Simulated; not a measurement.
# Se8Tl, a composed functional: a self-consistent calculation at fixed positions

Program: an electronic-structure code (development build), plane waves with its own PAW datasets. The system is an isolated atom, molecule or cluster in a periodic box.

## Input

Lengths are in Å, energies in eV and positions fractional. Keys for the starting density, mixing and convergence are left out.

```yaml
crystal:
  lattice:
    - [14.811985, 0.0, 0.0]
    - [0.0, 14.699788, 0.0]
    - [0.0, 0.0, 13.481893]
  atoms:
    - { symbol: Se, position: [0.695714271, 0.459476484, 0.394475463] }
    - { symbol: Se, position: [0.50556141, 0.306608217, 0.374466215] }
    - { symbol: Se, position: [0.53518157, 0.664140172, 0.341088477] }
    - { symbol: Se, position: [0.335780014, 0.508581485, 0.334305863] }
    - { symbol: Se, position: [0.659189171, 0.484240828, 0.665694137] }
    - { symbol: Se, position: [0.462868192, 0.324987283, 0.659231506] }
    - { symbol: Se, position: [0.503104494, 0.693391783, 0.627963767] }
    - { symbol: Se, position: [0.304285729, 0.533180415, 0.609229091] }
    - { symbol: Tl, position: [0.500696487, 0.49396714, 0.504076065] }
kpoints:
  mp_grid: { grid: [1, 1, 1], shift: [0.0, 0.0, 0.0] }
magnetization:
  spin_polarized: true
scf:
  occupations: { method: fermi_dirac }
hamiltonian:
  pseudopotentials: { kind: paw }
  xc: { exchange: { b88: 0.29, rpw86: 0.71 }, correlation: pbe }
basis:
  ecutwfc: 420
```

## Result

- Free energy: -55470.8679 eV per cell, -6163.4298 eV per atom (its zero depends on the PAW datasets)
- Energy extrapolated to zero smearing: -55470.6237 eV per cell
- Valence electrons: 141
- k-points at the start of the run: 1
- Spin: collinear
- Total spin moment of the cell: about 13.3 μB

Electrons near each atom are the smooth valence density's integral over a sphere (radii in Å: Se 1.40, Tl 1.40). The spheres may overlap, only waves up to 11 Å⁻¹ are summed, and the values aren't ionic charges. The spin moments are the program's own, from other spheres that don't overlap.

| Atom | Electrons | Spin moment, μB |
|---|---|---|
| Se 1 | 14.48 | 1.27 |
| Se 2 | 14.48 | 1.25 |
| Se 3 | 14.48 | 1.42 |
| Se 4 | 14.48 | 1.42 |
| Se 5 | 14.49 | 1.23 |
| Se 6 | 14.48 | 1.41 |
| Se 7 | 14.47 | 1.47 |
| Se 8 | 14.48 | 1.34 |
| Tl 9 | 11.06 | 0.06 |

Long-wave Fourier components of the smooth valence density, as its integral over the cell times exp(-iG·r), in electrons:

| h k l | d, Å | Re | Im |
|---|---|---|---|
| 1 0 0 | 14.812 | -101 | 0.47 |
| 0 1 0 | 14.700 | -100 | -2.41 |
| 0 0 1 | 13.482 | -91.4 | 0.79 |
| 1 1 0 | 10.434 | 66.4 | 1.53 |
| 1 -1 0 | 10.434 | 60.7 | -1.55 |
| 1 0 1 | 9.970 | 67.3 | -1.53 |
| 1 0 -1 | 9.970 | 64.3 | 0.27 |
| 0 1 1 | 9.936 | 65.9 | 1.87 |
| 0 1 -1 | 9.936 | 66.6 | 1.74 |
| 1 1 1 | 8.251 | -44.4 | -1.53 |
| 1 1 -1 | 8.251 | -46.2 | -0.38 |
| 1 -1 1 | 8.251 | -36.3 | 2.14 |
| 1 -1 -1 | 8.251 | -42.2 | 0.76 |
| 2 0 0 | 7.406 | 31.4 | -1.81 |

This state isn't known to be the ground state.
